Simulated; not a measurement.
# Tl2Cl6, PBE: a self-consistent calculation at fixed positions

Program: an electronic-structure code (development build), plane waves with its own PAW datasets. The cell is a crystal's, with a point defect. It was generated, and needn't be a real material.

## Input

Lengths are in Å, energies in eV and positions fractional. Keys for the starting density, mixing and convergence are left out.

```yaml
crystal:
  lattice:
    - [-0.049495, 4.802437, 4.934899]
    - [5.096572, -0.068483, 4.953887]
    - [4.970856, 4.695707, 0.057234]
  atoms:
    - { symbol: Tl, position: [0.235253, 0.288899, 0.232509] }
    - { symbol: Tl, position: [0.723891, 0.748446, 0.729277] }
    - { symbol: Cl, position: [0.779757, 0.206189, 0.2524] }
    - { symbol: Cl, position: [0.244092, 0.752161, 0.250905] }
    - { symbol: Cl, position: [0.240731, 0.717545, 0.805315] }
    - { symbol: Cl, position: [0.778703, 0.216212, 0.785157] }
    - { symbol: Cl, position: [0.221291, 0.22459, 0.771957] }
    - { symbol: Cl, position: [0.755967, 0.742124, 0.302449] }
kpoints:
  mp_grid: { grid: [3, 3, 3], shift: [0.5, 0.5, 0.0] }
magnetization:
  spin_polarized: false
scf:
  occupations: { method: fermi_dirac }
  lower_state_search: "off"
hamiltonian:
  pseudopotentials: { kind: paw }
  xc: pbe
basis:
  ecutwfc: 420
```

## Result

- Free energy: -29365.8209 eV per cell, -3670.7276 eV per atom (its zero depends on the PAW datasets)
- Energy extrapolated to zero smearing: -29365.5131 eV per cell
- Valence electrons: 68
- k-points at the start of the run: 14
- Spin: not polarised

Electrons near each atom are the smooth valence density's integral over a sphere (radii in Å: Tl 1.40, Cl 1.28). The spheres may overlap, only waves up to 11 Å⁻¹ are summed, and the values aren't ionic charges.

| Atom | Electrons |
|---|---|
| Tl 1 | 11.04 |
| Tl 2 | 11.04 |
| Cl 3 | 5.97 |
| Cl 4 | 5.94 |
| Cl 5 | 6.00 |
| Cl 6 | 5.94 |
| Cl 7 | 5.95 |
| Cl 8 | 6.00 |

Long-wave Fourier components of the smooth valence density, as the integral over the cell of the density times exp(-iG·r), in electrons:

| h k l | d, Å | Re | Im |
|---|---|---|---|
| 0 1 0 | 5.755 | -0.34 | 0.64 |
| 1 0 0 | 5.729 | 3.16 | -0.20 |
| 1 1 1 | 5.651 | 8.60 | 0.21 |
| 0 0 1 | 5.565 | 1.78 | -0.26 |
| 0 1 1 | 5.056 | -8.75 | -2.22 |
| 1 1 0 | 4.915 | -8.46 | 0.10 |
| 1 0 1 | 4.781 | -8.34 | -7.14 |
| 1 2 1 | 3.552 | 7.53 | -1.98 |
| 1 -1 0 | 3.537 | 7.87 | 7.49 |
| 1 0 -1 | 3.497 | 8.24 | -2.98 |
| 2 1 1 | 3.441 | 7.40 | 4.51 |
| 1 1 2 | 3.413 | 6.52 | 4.63 |
| 0 1 -1 | 3.413 | 6.99 | -4.64 |
| 0 2 1 | 3.067 | 4.33 | -0.83 |

This state isn't known to be the ground state.
